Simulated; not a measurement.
# Cu2Ce2Sn2, PBE: a self-consistent calculation at fixed positions

Program: an electronic-structure code (development build), plane waves with its own PAW datasets. The cell is a slab in vacuum. It was generated, and needn't be a real material.

## Input

Lengths are in Å, energies in eV and positions fractional. Keys for the starting density, mixing and convergence are left out.

```yaml
crystal:
  lattice:
    - [4.651312, 0.0, 0.0]
    - [2.33822, 3.99773, 0.0]
    - [0.0, 0.0, 18.679823]
  atoms:
    - { symbol: Cu, position: [0.393293, 0.319821, 0.042387] }
    - { symbol: Cu, position: [0.619444, 0.698344, 0.271419] }
    - { symbol: Ce, position: [0.062625, 0.953838, 0.385971] }
    - { symbol: Ce, position: [0.07186, 0.000642, 0.167192] }
    - { symbol: Sn, position: [0.302465, 0.325155, 0.282784] }
    - { symbol: Sn, position: [0.636837, 0.690627, 0.065989] }
kpoints:
  mp_grid: { grid: [5, 5, 1], shift: [0.5, 0.0, 0.0] }
magnetization:
  spin_polarized: false
scf:
  occupations: { method: fermi_dirac, width: 0.0338 }
hamiltonian:
  pseudopotentials: { kind: paw }
  xc: pbe
basis:
  ecutwfc: 420
```

## Result

- Free energy: -38448.7416 eV per cell, -6408.1236 eV per atom (its zero depends on the PAW datasets)
- Energy extrapolated to zero smearing: -38448.6892 eV per cell
- Valence electrons: 90
- k-points at the start of the run: 13
- Spin: not polarised

Electrons near each atom are the smooth valence density's integral over a sphere (radii in Å: Cu 1.40, Ce 1.40, Sn 1.40). The spheres may overlap, only waves up to 11 Å⁻¹ are summed, and the values aren't ionic charges.

| Atom | Electrons |
|---|---|
| Cu 1 | 18.29 |
| Cu 2 | 18.47 |
| Ce 3 | 9.27 |
| Ce 4 | 9.26 |
| Sn 5 | 12.42 |
| Sn 6 | 12.35 |

Long-wave Fourier components of the smooth valence density, as its integral over the cell times exp(-iG·r), in electrons:

| h k l | d, Å | Re | Im |
|---|---|---|---|
| 0 0 1 | 18.680 | 22.5 | -60.4 |
| 0 0 2 | 9.340 | -9.09 | -7.48 |
| 0 0 3 | 6.227 | 26.2 | -5.63 |
| 0 0 4 | 4.670 | 17.6 | -33.6 |
| 1 1 0 | 4.026 | -9.57 | -4.40 |
| 1 0 0 | 4.015 | -22.3 | -6.47 |
| 0 1 0 | 3.998 | -7.29 | 2.98 |
| 1 1 1 | 3.936 | -17.3 | 13.5 |
| 1 1 -1 | 3.936 | 2.63 | -0.31 |
| 1 0 1 | 3.925 | -19.5 | 9.93 |
| 1 0 -1 | 3.925 | -15.2 | -13.6 |
| 0 1 1 | 3.909 | -2.02 | -4.15 |
| 0 1 -1 | 3.909 | -17.1 | -10.2 |
| 0 0 5 | 3.736 | -10.2 | -33.0 |

This state isn't known to be the ground state.
